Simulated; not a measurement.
# AuGd, LDA with spin-orbit coupling: a self-consistent calculation at fixed positions

Program: an electronic-structure code (development build), plane waves with its own PAW datasets. The cell matches entry 1510156 of the Crystallography Open Database, at 0.997 times its volume per atom.

## Input

Lengths are in Å, energies in eV and positions fractional. Keys for the starting density, mixing and convergence are left out.

```yaml
crystal:
  lattice:
    - [3.58934418, 0.0, 0.0]
    - [0.0, 3.58934418, 0.0]
    - [0.0, 0.0, 3.58934418]
  atoms:
    - { symbol: Au, position: [0.0, 0.0, 0.0] }
    - { symbol: Gd, position: [0.5, 0.5, 0.5], spin: 7, spin_axis: [0.0, 0.0, 1.0] }
kpoints:
  mp_grid: { grid: [5, 5, 5], shift: [0.0, 0.0, 0.0] }
magnetization:
  noncollinear: true
  spin_orbit: true
scf:
  occupations: { method: fermi_dirac }
hamiltonian:
  pseudopotentials: { kind: paw_fr }
  xc: lda
basis:
  ecutwfc: 420
```

## Result

- Free energy: -22039.3159 eV per cell, -11019.6579 eV per atom (its zero depends on the PAW datasets)
- Energy extrapolated to zero smearing: -22039.2813 eV per cell
- Valence electrons: 37
- k-points at the start of the run: 18
- Spin: spinor wavefunctions
- Total spin moment of the cell: about (0.0, 0.0, 7.0) μB

Electrons near each atom are the smooth valence density's integral over a sphere (radii in Å: Au 1.40, Gd 1.40). The spheres may overlap, only waves up to 11 Å⁻¹ are summed, and the values aren't ionic charges. The spin moments are the program's own, under a smooth weight round each atom that overlaps its neighbours', so an atom can show some of a neighbour's spin and they needn't add up to the total.

| Atom | Electrons | Spin moment (x, y, z), μB |
|---|---|---|
| Au 1 | 17.89 | 0.00, 0.00, 0.01 |
| Gd 2 | 15.74 | 0.00, 0.00, 6.55 |

Long-wave Fourier components of the smooth valence density, as its integral over the cell times exp(-iG·r), in electrons:

| h k l | d, Å | Re | Im |
|---|---|---|---|
| 0 0 1 | 3.589 | 1.53 | 0.00 |
| 0 1 0 | 3.589 | 1.53 | 0.00 |
| 1 0 0 | 3.589 | 1.53 | 0.00 |
| 0 1 1 | 2.538 | 18.7 | 0.00 |
| 0 1 -1 | 2.538 | 18.7 | 0.00 |
| 1 0 1 | 2.538 | 18.7 | 0.00 |
| 1 0 -1 | 2.538 | 18.7 | 0.00 |
| 1 1 0 | 2.538 | 18.7 | 0.00 |
| 1 -1 0 | 2.538 | 18.7 | 0.00 |
| 1 1 1 | 2.072 | 0.39 | 0.00 |
| 1 1 -1 | 2.072 | 0.39 | 0.00 |
| 1 -1 1 | 2.072 | 0.39 | 0.00 |
| 1 -1 -1 | 2.072 | 0.39 | 0.00 |
| 0 0 2 | 1.795 | 11.1 | 0.00 |

This state isn't known to be the ground state.
